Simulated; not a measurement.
# Li4Se7Ga4, BLYP: a self-consistent calculation at fixed positions

Program: an electronic-structure code (development build), plane waves with its own PAW datasets. The cell is a crystal's, with a point defect. It was generated, and needn't be a real material.

## Input

Lengths are in Å, energies in eV and positions fractional. Keys for the starting density, mixing and convergence are left out.

```yaml
crystal:
  lattice:
    - [6.966705, 0.058355, -0.018439]
    - [0.070356, 8.257464, -0.212358]
    - [-0.017637, -0.168479, 6.597398]
  atoms:
    - { symbol: Li, position: [0.413058, 0.883833, 0.123932] }
    - { symbol: Li, position: [0.592783, 0.115756, 0.628793] }
    - { symbol: Li, position: [0.09061, 0.375703, 0.612993] }
    - { symbol: Li, position: [0.893577, 0.618453, 0.107697] }
    - { symbol: Se, position: [0.913103, 0.643349, 0.513166] }
    - { symbol: Se, position: [0.082557, 0.370057, 0.999934] }
    - { symbol: Se, position: [0.605916, 0.120254, 0.992138] }
    - { symbol: Se, position: [0.422535, 0.865623, 0.501157] }
    - { symbol: Se, position: [0.058151, 0.876982, 0.987435] }
    - { symbol: Se, position: [0.936866, 0.1131, 0.491826] }
    - { symbol: Se, position: [0.425995, 0.392807, 0.496026] }
    - { symbol: Ga, position: [0.075809, 0.886992, 0.629605] }
    - { symbol: Ga, position: [0.933514, 0.126787, 0.109145] }
    - { symbol: Ga, position: [0.427448, 0.367721, 0.115991] }
    - { symbol: Ga, position: [0.560266, 0.624315, 0.619338] }
kpoints:
  mp_grid: { grid: [3, 3, 3], shift: [0.5, 0.0, 0.5] }
magnetization:
  spin_polarized: false
scf:
  occupations: { method: fermi_dirac }
  lower_state_search: "off"
hamiltonian:
  pseudopotentials: { kind: paw }
  xc: blyp
total_charge: -1
basis:
  ecutwfc: 420
```

## Result

- Free energy: -54358.5089 eV per cell, -3623.9006 eV per atom (its zero depends on the PAW datasets)
- Energy extrapolated to zero smearing: -54358.4535 eV per cell
- Valence electrons: 177
- k-points at the start of the run: 14
- Spin: not polarised

Electrons near each atom are the smooth valence density's integral over a sphere (radii in Å: Li 1.40, Se 1.40, Ga 1.40). The spheres may overlap, only waves up to 11 Å⁻¹ are summed, and the values aren't ionic charges.

| Atom | Electrons |
|---|---|
| Li 1 | 2.63 |
| Li 2 | 2.83 |
| Li 3 | 2.81 |
| Li 4 | 2.59 |
| Se 5 | 15.14 |
| Se 6 | 15.13 |
| Se 7 | 15.19 |
| Se 8 | 15.15 |
| Se 9 | 15.21 |
| Se 10 | 15.17 |
| Se 11 | 15.22 |
| Ga 12 | 12.22 |
| Ga 13 | 12.19 |
| Ga 14 | 11.99 |
| Ga 15 | 12.16 |

Long-wave Fourier components of the smooth valence density, as its integral over the cell times exp(-iG·r), in electrons:

| h k l | d, Å | Re | Im |
|---|---|---|---|
| 0 1 0 | 8.248 | 12.6 | -8.29 |
| 1 0 0 | 6.966 | 14.3 | -4.81 |
| 0 0 1 | 6.591 | -13.4 | 3.60 |
| 1 1 0 | 5.366 | 23.2 | 13.7 |
| 0 1 -1 | 5.282 | 29.5 | -33.3 |
| 1 -1 0 | 5.279 | 17.1 | 0.82 |
| 0 1 1 | 5.025 | -8.24 | -30.5 |
| 1 0 -1 | 4.799 | 14.9 | -3.75 |
| 1 0 1 | 4.776 | 14.6 | -0.95 |
| 1 1 -1 | 4.239 | -10.8 | 20.8 |
| 1 -1 1 | 4.180 | -6.59 | 4.20 |
| 0 2 0 | 4.124 | 1.97 | 12.9 |
| 1 1 1 | 4.088 | 0.06 | 22.8 |
| 1 -1 -1 | 4.063 | -22.7 | 5.13 |

This state isn't known to be the ground state.
